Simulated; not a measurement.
# SnF6, PBE: a self-consistent calculation at fixed positions

Program: an electronic-structure code (development build), plane waves with its own PAW datasets. The cell is a crystal's, with a point defect. It was generated, and needn't be a real material.

## Input

Lengths are in Å, energies in eV and positions fractional. Keys for the starting density, mixing and convergence are left out.

```yaml
crystal:
  lattice:
    - [-0.049088, 4.154677, 4.125455]
    - [4.126079, 0.003529, 4.072838]
    - [4.149878, 4.12586, -0.020271]
  atoms:
    - { symbol: Sn, position: [0.002176, 0.996657, 0.005182] }
    - { symbol: F, position: [0.713303, 0.276302, 0.270527] }
    - { symbol: F, position: [0.28841, 0.71174, 0.271831] }
    - { symbol: F, position: [0.27594, 0.728167, 0.711441] }
    - { symbol: F, position: [0.72404, 0.277275, 0.729675] }
    - { symbol: F, position: [0.279394, 0.276573, 0.717519] }
    - { symbol: F, position: [0.721863, 0.72988, 0.268628] }
kpoints:
  mp_grid: { grid: [4, 4, 4], shift: [0.0, 0.5, 0.0] }
magnetization:
  spin_polarized: false
scf:
  occupations: { method: fermi_dirac }
  lower_state_search: "off"
hamiltonian:
  pseudopotentials: { kind: paw }
  xc: pbe
basis:
  ecutwfc: 420
```

## Result

- Free energy: -10865.0218 eV per cell, -1552.1460 eV per atom (its zero depends on the PAW datasets)
- Energy extrapolated to zero smearing: -10864.8127 eV per cell
- Valence electrons: 56
- k-points at the start of the run: 32
- Spin: not polarised

Electrons near each atom are the smooth valence density's integral over a sphere (radii in Å: Sn 1.40, F 0.96). The spheres may overlap, only waves up to 11 Å⁻¹ are summed, and the values aren't ionic charges.

| Atom | Electrons |
|---|---|
| Sn 1 | 11.70 |
| F 2 | 6.45 |
| F 3 | 6.45 |
| F 4 | 6.43 |
| F 5 | 6.45 |
| F 6 | 6.45 |
| F 7 | 6.46 |

Long-wave Fourier components of the smooth valence density, as its integral over the cell times exp(-iG·r), in electrons:

| h k l | d, Å | Re | Im |
|---|---|---|---|
| 1 0 0 | 4.827 | 3.17 | -0.09 |
| 0 0 1 | 4.782 | 4.43 | -0.55 |
| 1 1 1 | 4.751 | 4.95 | -0.41 |
| 0 1 0 | 4.745 | 4.09 | 0.18 |
| 0 1 1 | 4.162 | 22.7 | 0.04 |
| 1 0 1 | 4.138 | 22.6 | 1.65 |
| 1 1 0 | 4.109 | 22.5 | 0.54 |
| 1 0 -1 | 2.950 | -1.49 | 0.49 |
| 1 -1 0 | 2.943 | -1.32 | 0.14 |
| 2 1 1 | 2.927 | -1.72 | 1.18 |
| 1 1 2 | 2.926 | -1.84 | -0.99 |
| 0 1 -1 | 2.905 | -1.77 | -0.07 |
| 1 2 1 | 2.899 | -1.89 | -0.39 |
| 1 -1 -1 | 2.524 | 7.38 | 0.15 |

This state isn't known to be the ground state.
